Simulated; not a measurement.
# Cu3NbSe4, r2SCAN: a self-consistent calculation at fixed positions

Program: an electronic-structure code (development build), plane waves with its own PAW datasets. The cell is a known structure type with other elements put in, at an estimated volume. It was generated, and needn't be a real material.

## Input

Lengths are in Å, energies in eV and positions fractional. Keys for the starting density, mixing and convergence are left out.

```yaml
crystal:
  lattice:
    - [5.633228, 0.0, 0.0]
    - [0.0, 5.633228, 0.0]
    - [0.0, 0.0, 5.633228]
  atoms:
    - { symbol: Cu, position: [0.5, 0.0, 0.0] }
    - { symbol: Cu, position: [0.0, 0.5, 0.0] }
    - { symbol: Cu, position: [0.0, 0.0, 0.5] }
    - { symbol: Nb, position: [0.0, 0.0, 0.0] }
    - { symbol: Se, position: [0.2372, 0.2372, 0.2372] }
    - { symbol: Se, position: [0.2372, 0.7628, 0.7628] }
    - { symbol: Se, position: [0.7628, 0.7628, 0.2372] }
    - { symbol: Se, position: [0.7628, 0.2372, 0.7628] }
kpoints:
  mp_grid: { grid: [3, 3, 3], shift: [0.5, 0.5, 0.5] }
magnetization:
  spin_polarized: false
scf:
  occupations: { method: fermi_dirac }
  lower_state_search: "off"
hamiltonian:
  pseudopotentials: { kind: paw }
  xc: r2scan
basis:
  ecutwfc: 500
```

## Result

- Free energy: -46374.0083 eV per cell, -5796.7510 eV per atom (its zero depends on the PAW datasets)
- Energy extrapolated to zero smearing: -46374.0082 eV per cell
- Valence electrons: 134
- k-points at the start of the run: 4
- Spin: not polarised

Electrons near each atom are the smooth valence density's integral over a sphere (radii in Å: Cu 1.40, Nb 1.40, Se 1.40). The spheres may overlap, only waves up to 11 Å⁻¹ are summed, and the values aren't ionic charges.

| Atom | Electrons |
|---|---|
| Cu 1 | 18.72 |
| Cu 2 | 18.72 |
| Cu 3 | 18.72 |
| Nb 4 | 12.00 |
| Se 5 | 15.34 |
| Se 6 | 15.34 |
| Se 7 | 15.34 |
| Se 8 | 15.34 |

Long-wave Fourier components of the smooth valence density, as its integral over the cell times exp(-iG·r), in electrons:

| h k l | d, Å | Re | Im |
|---|---|---|---|
| 0 0 1 | 5.633 | 32.5 | 0.00 |
| 0 1 0 | 5.633 | 32.5 | 0.00 |
| 1 0 0 | 5.633 | 32.5 | 0.00 |
| 0 1 1 | 3.983 | -7.07 | 0.00 |
| 0 1 -1 | 3.983 | -7.07 | 0.00 |
| 1 0 1 | 3.983 | -7.07 | 0.00 |
| 1 0 -1 | 3.983 | -7.07 | 0.00 |
| 1 1 0 | 3.983 | -7.07 | 0.00 |
| 1 -1 0 | 3.983 | -7.07 | 0.00 |
| 1 1 1 | 3.252 | -37.8 | 45.3 |
| 1 1 -1 | 3.252 | -37.8 | -45.3 |
| 1 -1 1 | 3.252 | -37.8 | -45.3 |
| 1 -1 -1 | 3.252 | -37.8 | 45.3 |
| 0 0 2 | 2.817 | 7.60 | 0.00 |

This state isn't known to be the ground state.
